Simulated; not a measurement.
# Pd4Lu4Pb2, PBE: a self-consistent calculation at fixed positions

Program: an electronic-structure code (development build), plane waves with its own PAW datasets. The cell is a slab in vacuum. It was generated, and needn't be a real material.

## Input

Lengths are in Å, energies in eV and positions fractional. Keys for the starting density, mixing and convergence are left out.

```yaml
crystal:
  lattice:
    - [3.589257, 0.0, 0.0]
    - [-0.150809, -7.690678, 0.0]
    - [0.0, 0.0, 16.267842]
  atoms:
    - { symbol: Pd, position: [0.034071, 0.882124, 0.205266] }
    - { symbol: Pd, position: [0.035898, 0.36736, 0.089467] }
    - { symbol: Pd, position: [0.062463, 0.129715, 0.324561] }
    - { symbol: Pd, position: [0.048599, 0.626385, 0.444126] }
    - { symbol: Lu, position: [0.560629, 0.647044, 0.105077] }
    - { symbol: Lu, position: [0.488356, 0.155958, 0.190752] }
    - { symbol: Lu, position: [0.48009, 0.312098, 0.415053] }
    - { symbol: Lu, position: [0.558429, 0.807493, 0.342331] }
    - { symbol: Pb, position: [0.005361, 0.006347, 0.028245] }
    - { symbol: Pb, position: [0.058649, 0.50517, 0.262777] }
kpoints:
  mp_grid: { grid: [5, 3, 1], shift: [0.5, 0.0, 0.0] }
magnetization:
  spin_polarized: false
scf:
  occupations: { method: fermi_dirac }
  lower_state_search: "off"
hamiltonian:
  pseudopotentials: { kind: paw }
  xc: pbe
basis:
  ecutwfc: 420
```

## Result

- Free energy: -110637.2638 eV per cell, -11063.7264 eV per atom (its zero depends on the PAW datasets)
- Energy extrapolated to zero smearing: -110637.1517 eV per cell
- Valence electrons: 200
- k-points at the start of the run: 8
- Spin: not polarised

Electrons near each atom are the smooth valence density's integral over a sphere (radii in Å: Pd 1.40, Lu 1.40, Pb 1.40). The spheres may overlap, only waves up to 11 Å⁻¹ are summed, and the values aren't ionic charges.

| Atom | Electrons |
|---|---|
| Pd 1 | 17.43 |
| Pd 2 | 17.27 |
| Pd 3 | 17.49 |
| Pd 4 | 17.20 |
| Lu 5 | 22.80 |
| Lu 6 | 22.98 |
| Lu 7 | 22.86 |
| Lu 8 | 22.86 |
| Pb 9 | 12.00 |
| Pb 10 | 12.13 |

Long-wave Fourier components of the smooth valence density, as its integral over the cell times exp(-iG·r), in electrons:

| h k l | d, Å | Re | Im |
|---|---|---|---|
| 0 0 1 | 16.268 | 1.37 | -135 |
| 0 0 2 | 8.134 | -14.3 | 1.37 |
| 0 1 0 | 7.691 | -0.76 | -1.88 |
| 0 1 1 | 6.953 | 8.04 | -7.24 |
| 0 1 -1 | 6.953 | 11.2 | 8.09 |
| 0 1 2 | 5.588 | -26.1 | 3.78 |
| 0 1 -2 | 5.588 | -27.1 | -3.05 |
| 0 0 3 | 5.423 | 0.55 | -46.7 |
| 0 1 3 | 4.432 | 15.6 | 40.2 |
| 0 1 -3 | 4.432 | 16.3 | -30.5 |
| 0 0 4 | 4.067 | -28.4 | 5.42 |
| 0 2 0 | 3.845 | -23.4 | -11.5 |
| 0 2 1 | 3.742 | 13.0 | 12.4 |
| 0 2 -1 | 3.742 | 28.4 | -24.7 |

This state isn't known to be the ground state.
